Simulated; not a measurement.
# Te6Ga6, r2SCAN: a self-consistent calculation at fixed positions

Program: an electronic-structure code (development build), plane waves with its own PAW datasets. The cell is a crystal's, with a point defect. It was generated, and needn't be a real material.

## Input

Lengths are in Å, energies in eV and positions fractional. Keys for the starting density, mixing and convergence are left out.

```yaml
crystal:
  lattice:
    - [0.013063, 4.112635, -0.046297]
    - [8.782716, -2.028435, 0.006515]
    - [-2.61474, 0.106646, -10.005349]
  atoms:
    - { symbol: Te, position: [0.427316, 0.935152, 0.177043] }
    - { symbol: Te, position: [0.565727, 0.059255, 0.823397] }
    - { symbol: Te, position: [0.181367, 0.335203, 0.555824] }
    - { symbol: Ga, position: [0.811376, 0.692574, 0.446552] }
    - { symbol: Ga, position: [0.691578, 0.478605, 0.175616] }
    - { symbol: Ga, position: [0.262437, 0.501221, 0.811357] }
    - { symbol: Ga, position: [0.413743, 0.883764, 0.443196] }
    - { symbol: Ga, position: [0.520831, 0.118604, 0.570047] }
    - { symbol: Te, position: [0.169549, 0.325042, 0.222471] }
    - { symbol: Te, position: [0.857156, 0.667486, 0.820581] }
    - { symbol: Te, position: [0.884677, 0.72699, 0.102387] }
    - { symbol: Ga, position: [0.062667, 0.291035, 0.895613] }
kpoints:
  mp_grid: { grid: [5, 2, 2], shift: [0.0, 0.0, 0.0] }
magnetization:
  spin_polarized: false
scf:
  occupations: { method: fermi_dirac, width: 0.0325 }
  lower_state_search: "off"
hamiltonian:
  pseudopotentials: { kind: paw }
  xc: r2scan
basis:
  ecutwfc: 500
```

## Result

- Free energy: -64707.7171 eV per cell, -5392.3098 eV per atom (its zero depends on the PAW datasets)
- Energy extrapolated to zero smearing: -64707.7095 eV per cell
- Valence electrons: 174
- k-points at the start of the run: 12
- Spin: not polarised

Electrons near each atom are the smooth valence density's integral over a sphere (radii in Å: Te 1.40, Ga 1.40). The spheres may overlap, only waves up to 11 Å⁻¹ are summed, and the values aren't ionic charges.

| Atom | Electrons |
|---|---|
| Te 1 | 14.11 |
| Te 2 | 14.10 |
| Te 3 | 14.11 |
| Ga 4 | 11.69 |
| Ga 5 | 12.16 |
| Ga 6 | 12.32 |
| Ga 7 | 12.13 |
| Ga 8 | 12.08 |
| Te 9 | 14.13 |
| Te 10 | 14.23 |
| Te 11 | 14.25 |
| Ga 12 | 11.92 |

Long-wave Fourier components of the smooth valence density, as the integral over the cell of the density times exp(-iG·r), in electrons:

| h k l | d, Å | Re | Im |
|---|---|---|---|
| 0 0 1 | 10.008 | 5.72 | -0.24 |
| 0 1 0 | 8.507 | -10.0 | -0.09 |
| 0 1 -1 | 7.474 | -26.1 | 7.04 |
| 0 1 1 | 5.803 | 2.15 | 3.57 |
| 0 0 2 | 5.004 | -9.84 | 0.31 |
| 0 1 -2 | 4.882 | 19.6 | 7.19 |
| 0 2 -1 | 4.325 | -26.8 | -8.11 |
| 0 2 0 | 4.254 | -7.40 | 7.94 |
| 1 0 0 | 4.008 | -4.90 | -3.52 |
| 1 -1 0 | 3.986 | -5.95 | -1.87 |
| 0 1 2 | 3.906 | 4.05 | 3.53 |
| 1 -1 1 | 3.811 | -10.4 | -8.80 |
| 1 0 -1 | 3.769 | 13.5 | 6.45 |
| 0 2 -2 | 3.737 | -39.9 | 1.47 |

This state isn't known to be the ground state.
